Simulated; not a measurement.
# PC3NH10, a composed functional: a self-consistent calculation at fixed positions

Program: an electronic-structure code (development build), plane waves with its own PAW datasets. The system is an isolated atom, molecule or cluster in a periodic box.

## Input

Lengths are in Å, energies in eV and positions fractional. Keys for the starting density, mixing and convergence are left out.

```yaml
crystal:
  lattice:
    - [16.833071, 0.0, 0.0]
    - [0.0, 15.269751, 0.0]
    - [0.0, 0.0, 15.254397]
  atoms:
    - { symbol: P, position: [0.486958002, 0.58036854, 0.52925] }
    - { symbol: C, position: [0.388834869, 0.579284085, 0.482437305] }
    - { symbol: C, position: [0.525669034, 0.478514161, 0.516171267] }
    - { symbol: C, position: [0.541759333, 0.457384013, 0.417923403] }
    - { symbol: "N", position: [0.613663794, 0.499201339, 0.390476473] }
    - { symbol: H, position: [0.457182375, 0.576895292, 0.616517907] }
    - { symbol: H, position: [0.347517577, 0.616903508, 0.499470761] }
    - { symbol: H, position: [0.394010566, 0.581658977, 0.406409574] }
    - { symbol: H, position: [0.369343742, 0.508070946, 0.475900934] }
    - { symbol: H, position: [0.577868133, 0.466598837, 0.55414906] }
    - { symbol: H, position: [0.488668042, 0.435715451, 0.540714671] }
    - { symbol: H, position: [0.541453989, 0.383096492, 0.411950645] }
    - { symbol: H, position: [0.488879817, 0.480536005, 0.383482093] }
    - { symbol: H, position: [0.652482423, 0.478466517, 0.428862733] }
    - { symbol: H, position: [0.603793331, 0.559553111, 0.396306468] }
kpoints:
  mp_grid: { grid: [1, 1, 1], shift: [0.0, 0.0, 0.0] }
magnetization:
  spin_polarized: false
scf:
  occupations: { method: gaussian, width: 0.0151 }
  lower_state_search: "off"
hamiltonian:
  pseudopotentials: { kind: paw }
  xc: { exchange: slater, correlation: vwn5 }
basis:
  ecutwfc: 420
```

## Result

- Free energy: -1983.9895 eV per cell, -132.2660 eV per atom (its zero depends on the PAW datasets)
- Energy extrapolated to zero smearing: -1983.9895 eV per cell
- Valence electrons: 32
- k-points at the start of the run: 1
- Spin: not polarised

Electrons near each atom are the smooth valence density's integral over a sphere (radii in Å: P 1.39, C 1.06, N 1.02, H 0.66). The spheres may overlap, only waves up to 11 Å⁻¹ are summed, and the values aren't ionic charges.

| Atom | Electrons |
|---|---|
| P 1 | 5.57 |
| C 2 | 4.60 |
| C 3 | 4.83 |
| C 4 | 4.70 |
| N 5 | 5.67 |
| H 6 | 0.73 |
| H 7 | 1.07 |
| H 8 | 0.78 |
| H 9 | 0.80 |
| H 10 | 0.88 |
| H 11 | 1.03 |
| H 12 | 0.81 |
| H 13 | 0.87 |
| H 14 | 1.13 |
| H 15 | 1.11 |

Long-wave Fourier components of the smooth valence density, as its integral over the cell times exp(-iG·r), in electrons:

| h k l | d, Å | Re | Im |
|---|---|---|---|
| 1 0 0 | 16.833 | -27.4 | 1.61 |
| 0 1 0 | 15.270 | -29.1 | 3.21 |
| 0 0 1 | 15.254 | -28.3 | -5.92 |
| 1 1 0 | 11.310 | 27.6 | -4.44 |
| 1 -1 0 | 11.310 | 22.1 | 0.28 |
| 1 0 1 | 11.303 | 26.9 | 3.86 |
| 1 0 -1 | 11.303 | 21.5 | -5.11 |
| 0 1 1 | 10.792 | 24.8 | 2.58 |
| 0 1 -1 | 10.792 | 26.5 | -8.79 |
| 1 1 1 | 9.085 | -26.3 | -1.24 |
| 1 1 -1 | 9.085 | -22.8 | 8.02 |
| 1 -1 1 | 9.085 | -22.9 | -5.19 |
| 1 -1 -1 | 9.085 | -15.8 | 2.81 |
| 2 0 0 | 8.416 | 16.3 | -3.02 |

This state isn't known to be the ground state.
